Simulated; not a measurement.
# FeCo, PBE: a self-consistent calculation at fixed positions

Program: an electronic-structure code (development build), plane waves with its own PAW datasets. The cell is a known structure type with other elements put in, at an estimated volume, with no exact symmetry. It was generated, and needn't be a real material.

## Input

Lengths are in Å, energies in eV and positions fractional. Keys for the starting density, mixing and convergence are left out.

```yaml
crystal:
  lattice:
    - [2.66841926, 0.02667523, -0.03383081]
    - [0.09672082, 2.97307871, 0.03707705]
    - [0.06879022, -0.01568799, 2.84139832]
  atoms:
    - { symbol: Fe, position: [0.990806765, 0.969947155, 0.029530615], spin: 3.37, spin_axis: [0.0, 0.0, 1.0] }
    - { symbol: Co, position: [0.50336367, 0.492361829, 0.487777197], spin: 2.53, spin_axis: [0.86603, 0.0, 0.5] }
kpoints:
  mp_grid: { grid: [7, 6, 6], shift: [0.5, 0.5, 0.5] }
magnetization:
  noncollinear: true
  spin_orbit: false
scf:
  occupations: { method: cold, width: 0.0302 }
hamiltonian:
  pseudopotentials: { kind: paw }
  xc: pbe
basis:
  ecutwfc: 420
```

## Result

The moments were held by a constraint that the input above leaves out: spin_locking {"lock_directions": true}.

- Free energy: -9606.2925 eV per cell, -4803.1462 eV per atom (its zero depends on the PAW datasets)
- Energy extrapolated to zero smearing: -9606.2925 eV per cell
- Valence electrons: 33
- k-points at the start of the run: 126
- Spin: spinor wavefunctions
- Total spin moment of the cell: about (1.3, 0.0, 3.4) μB

Electrons near each atom are the smooth valence density's integral over a sphere (radii in Å: Fe 1.40, Co 1.39). The spheres may overlap, only waves up to 11 Å⁻¹ are summed, and the values aren't ionic charges. The spin moments are the program's own, under a smooth weight round each atom that overlaps its neighbours', so an atom can show some of a neighbour's spin and they needn't add up to the total.

| Atom | Electrons | Spin moment (x, y, z), μB |
|---|---|---|
| Fe 1 | 15.98 | 0.01, 0.00, 2.54 |
| Co 2 | 17.03 | 1.31, 0.00, 0.82 |

Long-wave Fourier components of the smooth valence density, as its integral over the cell times exp(-iG·r), in electrons:

| h k l | d, Å | Re | Im |
|---|---|---|---|
| 0 1 0 | 2.972 | -1.37 | 1.54 |
| 0 0 1 | 2.842 | -1.33 | -3.00 |
| 1 0 0 | 2.666 | -1.19 | 0.87 |
| 0 1 1 | 2.062 | 18.3 | 1.24 |
| 0 1 -1 | 2.047 | 17.7 | 2.84 |
| 1 1 0 | 2.028 | 17.8 | 2.32 |
| 1 0 1 | 1.955 | 17.4 | -0.52 |
| 1 -1 0 | 1.944 | 17.3 | -1.70 |
| 1 0 -1 | 1.934 | 17.0 | 1.04 |
| 1 1 1 | 1.661 | -1.12 | -0.41 |
| 1 1 -1 | 1.640 | -1.75 | 3.20 |
| 1 -1 1 | 1.607 | -1.47 | -2.09 |
| 1 -1 -1 | 1.602 | -1.07 | 1.46 |
| 0 2 0 | 1.486 | 12.4 | 2.82 |
